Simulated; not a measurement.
# KCrF6Cs2, r2SCAN: a self-consistent calculation at fixed positions

Program: an electronic-structure code (development build), plane waves with its own PAW datasets. The cell matches entry 1532263 of the Crystallography Open Database, at 1.026 times its volume per atom.

## Input

Lengths are in Å, energies in eV and positions fractional. Keys for the starting density, mixing and convergence are left out.

```yaml
crystal:
  lattice:
    - [0.0, 4.540881, 4.540881]
    - [4.540881, 0.0, 4.540881]
    - [4.540881, 4.540881, 0.0]
  atoms:
    - { symbol: K, position: [0.5, 0.5, 0.5] }
    - { symbol: Cr, position: [0.0, 0.0, 0.0] }
    - { symbol: F, position: [0.785, 0.215, 0.215] }
    - { symbol: F, position: [0.215, 0.785, 0.215] }
    - { symbol: F, position: [0.215, 0.785, 0.785] }
    - { symbol: F, position: [0.785, 0.215, 0.785] }
    - { symbol: F, position: [0.215, 0.215, 0.785] }
    - { symbol: F, position: [0.785, 0.785, 0.215] }
    - { symbol: Cs, position: [0.25, 0.25, 0.25] }
    - { symbol: Cs, position: [0.75, 0.75, 0.75] }
kpoints:
  mp_grid: { grid: [4, 4, 4], shift: [0.0, 0.0, 0.0] }
magnetization:
  spin_polarized: false
scf:
  occupations: { method: fermi_dirac }
  lower_state_search: "off"
hamiltonian:
  pseudopotentials: { kind: paw }
  xc: r2scan
basis:
  ecutwfc: 500
```

## Result

- Free energy: -21166.8581 eV per cell, -2116.6858 eV per atom (its zero depends on the PAW datasets)
- Energy extrapolated to zero smearing: -21166.6514 eV per cell
- Valence electrons: 83
- k-points at the start of the run: 8
- Spin: not polarised

Electrons near each atom are the smooth valence density's integral over a sphere (radii in Å: K 1.40, Cr 1.40, F 0.96, Cs 1.40). The spheres may overlap, only waves up to 11 Å⁻¹ are summed, and the values aren't ionic charges.

| Atom | Electrons |
|---|---|
| K 1 | 7.88 |
| Cr 2 | 13.94 |
| F 3 | 6.73 |
| F 4 | 6.73 |
| F 5 | 6.73 |
| F 6 | 6.73 |
| F 7 | 6.73 |
| F 8 | 6.73 |
| Cs 9 | 6.69 |
| Cs 10 | 6.69 |

Long-wave Fourier components of the smooth valence density, as its integral over the cell times exp(-iG·r), in electrons:

| h k l | d, Å | Re | Im |
|---|---|---|---|
| 0 0 1 | 5.243 | 13.3 | 0.00 |
| 0 1 0 | 5.243 | 13.3 | 0.00 |
| 1 0 0 | 5.243 | 13.3 | 0.00 |
| 1 1 1 | 5.243 | 13.3 | 0.00 |
| 0 1 1 | 4.541 | 21.3 | 0.00 |
| 1 0 1 | 4.541 | 21.3 | 0.00 |
| 1 1 0 | 4.541 | 21.3 | 0.00 |
| 0 1 -1 | 3.211 | 12.4 | 0.00 |
| 1 0 -1 | 3.211 | 12.4 | 0.00 |
| 1 1 2 | 3.211 | 12.4 | 0.00 |
| 1 2 1 | 3.211 | 12.4 | 0.00 |
| 1 -1 0 | 3.211 | 12.4 | 0.00 |
| 2 1 1 | 3.211 | 12.4 | 0.00 |
| 0 1 2 | 2.738 | 2.16 | 0.00 |

This state isn't known to be the ground state.
